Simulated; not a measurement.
# Ba3MgNb2O9, PBE: a self-consistent calculation at fixed positions

Program: an electronic-structure code (development build), plane waves with its own PAW datasets. The cell is strained, with displaced atoms. It was generated, and needn't be a real material.

## Input

Lengths are in Å, energies in eV and positions fractional. Keys for the starting density, mixing and convergence are left out.

```yaml
crystal:
  lattice:
    - [5.734447, -0.000502, -0.001454]
    - [-2.867658, 5.005267, 0.012373]
    - [-0.001785, 0.016503, 7.133307]
  atoms:
    - { symbol: Ba, position: [0.328507, 0.658523, 0.67428] }
    - { symbol: Ba, position: [0.671367, 0.32741, 0.333363] }
    - { symbol: Ba, position: [0.010536, 0.01782, 0.998056] }
    - { symbol: Mg, position: [0.002859, 0.994736, 0.501077] }
    - { symbol: Nb, position: [0.328608, 0.664409, 0.179019] }
    - { symbol: Nb, position: [0.66821, 0.330865, 0.825363] }
    - { symbol: O, position: [0.493324, 0.001741, 0.998426] }
    - { symbol: O, position: [0.999949, 0.510573, 0.001049] }
    - { symbol: O, position: [0.493425, 0.499571, 0.997726] }
    - { symbol: O, position: [0.171382, 0.344156, 0.32981] }
    - { symbol: O, position: [0.657992, 0.834809, 0.325415] }
    - { symbol: O, position: [0.182381, 0.837271, 0.335042] }
    - { symbol: O, position: [0.343168, 0.173573, 0.667826] }
    - { symbol: O, position: [0.821189, 0.65757, 0.672846] }
    - { symbol: O, position: [0.827376, 0.173161, 0.66993] }
kpoints:
  mp_grid: { grid: [4, 4, 3], shift: [0.0, 0.5, 0.0] }
magnetization:
  spin_polarized: false
scf:
  occupations: { method: fermi_dirac }
  lower_state_search: "off"
hamiltonian:
  pseudopotentials: { kind: paw }
  xc: pbe
basis:
  ecutwfc: 420
```

## Result

- Free energy: -34005.3347 eV per cell, -2267.0223 eV per atom (its zero depends on the PAW datasets)
- Energy extrapolated to zero smearing: -34005.3347 eV per cell
- Valence electrons: 120
- k-points at the start of the run: 24
- Spin: not polarised

Electrons near each atom are the smooth valence density's integral over a sphere (radii in Å: Ba 1.40, Mg 1.40, Nb 1.40, O 0.95). The spheres may overlap, only waves up to 11 Å⁻¹ are summed, and the values aren't ionic charges.

| Atom | Electrons |
|---|---|
| Ba 1 | 7.41 |
| Ba 2 | 7.41 |
| Ba 3 | 7.41 |
| Mg 4 | 9.59 |
| Nb 5 | 12.02 |
| Nb 6 | 11.99 |
| O 7 | 5.73 |
| O 8 | 5.74 |
| O 9 | 5.72 |
| O 10 | 5.73 |
| O 11 | 5.72 |
| O 12 | 5.73 |
| O 13 | 5.72 |
| O 14 | 5.72 |
| O 15 | 5.73 |

Long-wave Fourier components of the smooth valence density, as its integral over the cell times exp(-iG·r), in electrons:

| h k l | d, Å | Re | Im |
|---|---|---|---|
| 0 0 1 | 7.133 | 1.70 | 0.34 |
| 0 1 0 | 5.005 | -2.18 | -0.86 |
| 1 -1 0 | 4.976 | -3.01 | -0.01 |
| 1 0 0 | 4.975 | -2.33 | -1.15 |
| 0 1 1 | 4.106 | 2.32 | -0.80 |
| 0 1 -1 | 4.088 | -24.9 | 0.23 |
| 1 -1 -1 | 4.087 | -24.8 | -0.53 |
| 1 0 1 | 4.084 | -24.9 | -0.36 |
| 1 0 -1 | 4.077 | 3.03 | -0.28 |
| 1 -1 1 | 4.076 | 3.01 | 1.06 |
| 0 0 2 | 3.567 | -3.42 | 0.69 |
| 0 1 2 | 2.911 | 16.2 | 0.15 |
| 1 -1 -2 | 2.903 | 2.96 | -0.78 |
| 1 0 2 | 2.901 | 3.30 | -1.18 |

This state isn't known to be the ground state.
